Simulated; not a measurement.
# TlCs2F6Bi, r2SCAN: a self-consistent calculation at fixed positions

Program: an electronic-structure code (development build), plane waves with its own PAW datasets. The cell matches entry 1525834 of the Crystallography Open Database, at 1.045 times its volume per atom.

## Input

Lengths are in Å, energies in eV and positions fractional. Keys for the starting density, mixing and convergence are left out.

```yaml
crystal:
  lattice:
    - [0.0, 4.934913, 4.934913]
    - [4.934913, 0.0, 4.934913]
    - [4.934913, 4.934913, 0.0]
  atoms:
    - { symbol: Tl, position: [0.5, 0.5, 0.5] }
    - { symbol: Cs, position: [0.25, 0.25, 0.25] }
    - { symbol: Cs, position: [0.75, 0.75, 0.75] }
    - { symbol: F, position: [0.77, 0.23, 0.23] }
    - { symbol: F, position: [0.23, 0.77, 0.23] }
    - { symbol: F, position: [0.23, 0.77, 0.77] }
    - { symbol: F, position: [0.77, 0.23, 0.77] }
    - { symbol: F, position: [0.23, 0.23, 0.77] }
    - { symbol: F, position: [0.77, 0.77, 0.23] }
    - { symbol: Bi, position: [0.0, 0.0, 0.0] }
kpoints:
  mp_grid: { grid: [3, 3, 3], shift: [0.0, 0.0, 0.0] }
magnetization:
  spin_polarized: false
scf:
  occupations: { method: fermi_dirac }
  lower_state_search: "off"
hamiltonian:
  pseudopotentials: { kind: paw }
  xc: r2scan
basis:
  ecutwfc: 500
```

## Result

- Free energy: -40108.6511 eV per cell, -4010.8651 eV per atom (its zero depends on the PAW datasets)
- Energy extrapolated to zero smearing: -40108.6511 eV per cell
- Valence electrons: 88
- k-points at the start of the run: 4
- Spin: not polarised

Electrons near each atom are the smooth valence density's integral over a sphere (radii in Å: Tl 1.40, Cs 1.40, F 0.96, Bi 1.40). The spheres may overlap, only waves up to 11 Å⁻¹ are summed, and the values aren't ionic charges.

| Atom | Electrons |
|---|---|
| Tl 1 | 11.16 |
| Cs 2 | 6.66 |
| Cs 3 | 6.66 |
| F 4 | 6.70 |
| F 5 | 6.70 |
| F 6 | 6.70 |
| F 7 | 6.70 |
| F 8 | 6.70 |
| F 9 | 6.70 |
| Bi 10 | 12.58 |

Long-wave Fourier components of the smooth valence density, as its integral over the cell times exp(-iG·r), in electrons:

| h k l | d, Å | Re | Im |
|---|---|---|---|
| 0 0 1 | 5.698 | 6.35 | 0.00 |
| 0 1 0 | 5.698 | 6.35 | 0.00 |
| 1 0 0 | 5.698 | 6.35 | 0.00 |
| 1 1 1 | 5.698 | 6.35 | 0.00 |
| 0 1 1 | 4.935 | 23.3 | 0.00 |
| 1 0 1 | 4.935 | 23.3 | 0.00 |
| 1 1 0 | 4.935 | 23.3 | 0.00 |
| 0 1 -1 | 3.490 | 13.5 | 0.00 |
| 1 0 -1 | 3.490 | 13.5 | 0.00 |
| 1 1 2 | 3.490 | 13.5 | 0.00 |
| 1 -1 0 | 3.490 | 13.5 | 0.00 |
| 1 2 1 | 3.490 | 13.5 | 0.00 |
| 2 1 1 | 3.490 | 13.5 | 0.00 |
| 0 1 2 | 2.976 | -0.44 | 0.00 |

This state isn't known to be the ground state.
